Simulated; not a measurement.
# NaYbSe2, a composed functional: a self-consistent calculation at fixed positions

Program: an electronic-structure code (development build), plane waves with its own PAW datasets. The cell is strained, with displaced atoms. It was generated, and needn't be a real material.

## Input

Lengths are in Å, energies in eV and positions fractional. Keys for the starting density, mixing and convergence are left out.

```yaml
crystal:
  lattice:
    - [2.080048, 3.604929, 0.001587]
    - [-2.090932, 3.611212, 0.054097]
    - [-0.085994, -2.350505, 6.953015]
  atoms:
    - { symbol: Na, position: [0.994026, 0.012281, 0.016577] }
    - { symbol: Yb, position: [0.526437, 0.492729, 0.514491], spin: 1.0 }
    - { symbol: Se, position: [0.187123, 0.196647, 0.725918] }
    - { symbol: Se, position: [0.744438, 0.773326, 0.244379] }
kpoints:
  mp_grid: { grid: [3, 3, 2], shift: [0, 0, 0] }
magnetization:
  spin_polarized: true
scf:
  occupations: { method: fermi_dirac }
hamiltonian:
  pseudopotentials: { kind: paw }
  xc: { preset: r2scan0, exx: 0.147 }
basis:
  ecutwfc: 500
```

## Result

The hybrid ran on the mesh above. Its free energy and density were then corrected to a 5×5×3 mesh, by adding the change that an r2SCAN run showed between the two meshes.

- Free energy: -26253.2565 eV per cell, -6563.3141 eV per atom (its zero depends on the PAW datasets)
- Valence electrons: 65
- k-points at the start of the run: 10
- Spin: collinear
- Total spin moment of the cell: about 1.1 μB

Electrons near each atom are the smooth valence density's integral over a sphere (radii in Å: Na 1.40, Yb 1.40, Se 1.40). The spheres may overlap, only waves up to 11 Å⁻¹ are summed, and the values aren't ionic charges. The spin moments are the program's own, from other spheres that don't overlap.

| Atom | Electrons | Spin moment, μB |
|---|---|---|
| Na 1 | 8.26 | 0.00 |
| Yb 2 | 21.74 | 0.91 |
| Se 3 | 15.21 | 0.02 |
| Se 4 | 15.09 | 0.04 |

Long-wave Fourier components of the smooth valence density, as its integral over the cell times exp(-iG·r), in electrons:

| h k l | d, Å | Re | Im |
|---|---|---|---|
| 0 0 1 | 6.969 | -15.2 | 0.88 |
| 0 1 0 | 3.580 | -4.86 | -0.83 |
| 1 1 -1 | 3.546 | -19.1 | -0.86 |
| 1 0 0 | 3.545 | -6.08 | 4.11 |
| 0 0 2 | 3.485 | 0.72 | -9.10 |
| 1 1 0 | 3.427 | 3.62 | -9.02 |
| 1 0 -1 | 3.424 | 0.85 | -3.21 |
| 0 1 -1 | 3.385 | 0.87 | 2.54 |
| 0 1 1 | 3.015 | 43.4 | 1.98 |
| 1 0 1 | 2.949 | 42.1 | 1.88 |
| 1 1 -2 | 2.948 | 43.0 | 4.65 |
| 1 1 1 | 2.753 | 0.11 | 6.09 |
| 1 0 -2 | 2.750 | -10.4 | 1.33 |
| 0 1 -2 | 2.695 | -10.9 | -2.35 |

This state isn't known to be the ground state.
